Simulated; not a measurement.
# Zr6Bi6, PBE: a self-consistent calculation at fixed positions

Program: an electronic-structure code (development build), plane waves with its own PAW datasets. The cell is strained, with displaced atoms. It was generated, and needn't be a real material.

## Input

Lengths are in Å, energies in eV and positions fractional. Keys for the starting density, mixing and convergence are left out.

```yaml
crystal:
  lattice:
    - [3.835102, -0.00713, 0.010099]
    - [1.927503, -5.380017, 0.018521]
    - [-0.037497, 0.035838, -14.373986]
  atoms:
    - { symbol: Zr, position: [0.067462, 0.842535, 0.901163] }
    - { symbol: Zr, position: [0.932008, 0.161295, 0.382834] }
    - { symbol: Zr, position: [0.922213, 0.148282, 0.107205] }
    - { symbol: Zr, position: [0.073355, 0.872697, 0.614459] }
    - { symbol: Zr, position: [0.399147, 0.218976, 0.752109] }
    - { symbol: Zr, position: [0.579844, 0.780844, 0.248858] }
    - { symbol: Bi, position: [0.696288, 0.632684, 0.754424] }
    - { symbol: Bi, position: [0.323887, 0.337431, 0.256139] }
    - { symbol: Bi, position: [0.632787, 0.728243, 0.446344] }
    - { symbol: Bi, position: [0.366997, 0.295168, 0.951288] }
    - { symbol: Bi, position: [0.336108, 0.324091, 0.550943] }
    - { symbol: Bi, position: [0.667522, 0.715027, 0.054361] }
kpoints:
  mp_grid: { grid: [5, 4, 2], shift: [0.5, 0.0, 0.0] }
magnetization:
  spin_polarized: false
scf:
  occupations: { method: fermi_dirac }
  lower_state_search: "off"
hamiltonian:
  pseudopotentials: { kind: paw }
  xc: pbe
basis:
  ecutwfc: 420
```

## Result

- Free energy: -99486.3949 eV per cell, -8290.5329 eV per atom (its zero depends on the PAW datasets)
- Energy extrapolated to zero smearing: -99486.2720 eV per cell
- Valence electrons: 162
- k-points at the start of the run: 22
- Spin: not polarised

Electrons near each atom are the smooth valence density's integral over a sphere (radii in Å: Zr 1.40, Bi 1.40). The spheres may overlap, only waves up to 11 Å⁻¹ are summed, and the values aren't ionic charges.

| Atom | Electrons |
|---|---|
| Zr 1 | 10.01 |
| Zr 2 | 10.05 |
| Zr 3 | 10.00 |
| Zr 4 | 9.94 |
| Zr 5 | 10.01 |
| Zr 6 | 10.03 |
| Bi 7 | 13.10 |
| Bi 8 | 13.18 |
| Bi 9 | 13.01 |
| Bi 10 | 13.05 |
| Bi 11 | 12.98 |
| Bi 12 | 13.09 |

Long-wave Fourier components of the smooth valence density, as its integral over the cell times exp(-iG·r), in electrons:

| h k l | d, Å | Re | Im |
|---|---|---|---|
| 0 0 1 | 14.374 | 1.30 | -1.35 |
| 0 0 2 | 7.187 | 2.81 | 1.24 |
| 0 1 0 | 5.376 | -1.43 | -0.92 |
| 0 1 -1 | 5.044 | 5.81 | 3.46 |
| 0 1 1 | 5.027 | -3.81 | -1.64 |
| 0 0 3 | 4.791 | 3.87 | -0.29 |
| 0 1 -2 | 4.315 | 3.40 | 3.31 |
| 0 1 2 | 4.295 | 4.63 | 1.39 |
| 1 1 0 | 3.616 | -17.1 | 0.67 |
| 1 0 0 | 3.608 | -15.7 | -0.01 |
| 0 0 4 | 3.593 | 16.9 | -2.06 |
| 0 1 -3 | 3.586 | -8.50 | -1.99 |
| 0 1 3 | 3.568 | 13.1 | -2.51 |
| 1 1 -1 | 3.513 | 11.1 | 1.30 |

This state isn't known to be the ground state.
